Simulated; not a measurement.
# S2CrK, HSE06: a self-consistent calculation at fixed positions

Program: an electronic-structure code (development build), plane waves with its own PAW datasets. The cell is a known structure type with other elements put in, at an estimated volume. It was generated, and needn't be a real material.

## Input

Lengths are in Å, energies in eV and positions fractional. Keys for the starting density, mixing and convergence are left out.

```yaml
crystal:
  lattice:
    - [0.0, 3.673516, 0.0]
    - [3.181661, -1.836758, 0.0]
    - [-1.05903, 1.836758, -7.143892]
  atoms:
    - { symbol: S, position: [0.77273, 0.72715, 0.18169] }
    - { symbol: S, position: [0.22727, 0.27285, 0.81831] }
    - { symbol: Cr, position: [0.5, 0.0, 0.0] }
    - { symbol: K, position: [0.0, 0.5, 0.5] }
kpoints:
  mp_grid: { grid: [3, 3, 2], shift: [0, 0, 0] }
magnetization:
  spin_polarized: false
scf:
  occupations: { method: gaussian, width: 0.0145 }
hamiltonian:
  pseudopotentials: { kind: paw }
  xc: hse06
basis:
  ecutwfc: 420
```

## Result

The hybrid ran on the mesh above. Its free energy and density were then corrected to a 6×6×3 mesh, by adding the change that a PBE run showed between the two meshes.

- Free energy: -6721.9619 eV per cell, -1680.4905 eV per atom (its zero depends on the PAW datasets)
- Valence electrons: 35
- k-points at the start of the run: 10
- Spin: not polarised

Electrons near each atom are the smooth valence density's integral over a sphere (radii in Å: S 1.32, Cr 1.40, K 1.40). The spheres may overlap, only waves up to 11 Å⁻¹ are summed, and the values aren't ionic charges.

| Atom | Electrons |
|---|---|
| S 1 | 5.37 |
| S 2 | 5.37 |
| Cr 3 | 13.13 |
| K 4 | 7.88 |

Long-wave Fourier components of the smooth valence density, as its integral over the cell times exp(-iG·r), in electrons:

| h k l | d, Å | Re | Im |
|---|---|---|---|
| 0 0 1 | 7.144 | 9.38 | 0.00 |
| 0 0 2 | 3.572 | 11.5 | 0.00 |
| 0 1 0 | 3.147 | 3.44 | 0.00 |
| 1 0 0 | 3.147 | -3.42 | 0.00 |
| 1 -1 1 | 3.147 | -3.45 | 0.00 |
| 1 0 1 | 3.050 | -9.22 | 0.00 |
| 1 -1 0 | 3.050 | -9.25 | 0.00 |
| 0 1 -1 | 3.050 | 9.23 | 0.00 |
| 0 1 1 | 2.736 | 17.1 | 0.00 |
| 1 0 -1 | 2.735 | -17.1 | 0.00 |
| 1 -1 2 | 2.735 | -17.0 | 0.00 |
| 1 0 2 | 2.555 | -1.53 | 0.00 |
| 1 -1 -1 | 2.555 | -1.61 | 0.00 |
| 0 1 -2 | 2.554 | 1.59 | 0.00 |

A later search on this cell and these settings reached a state 48 meV per atom lower, so the state above isn't the ground state.
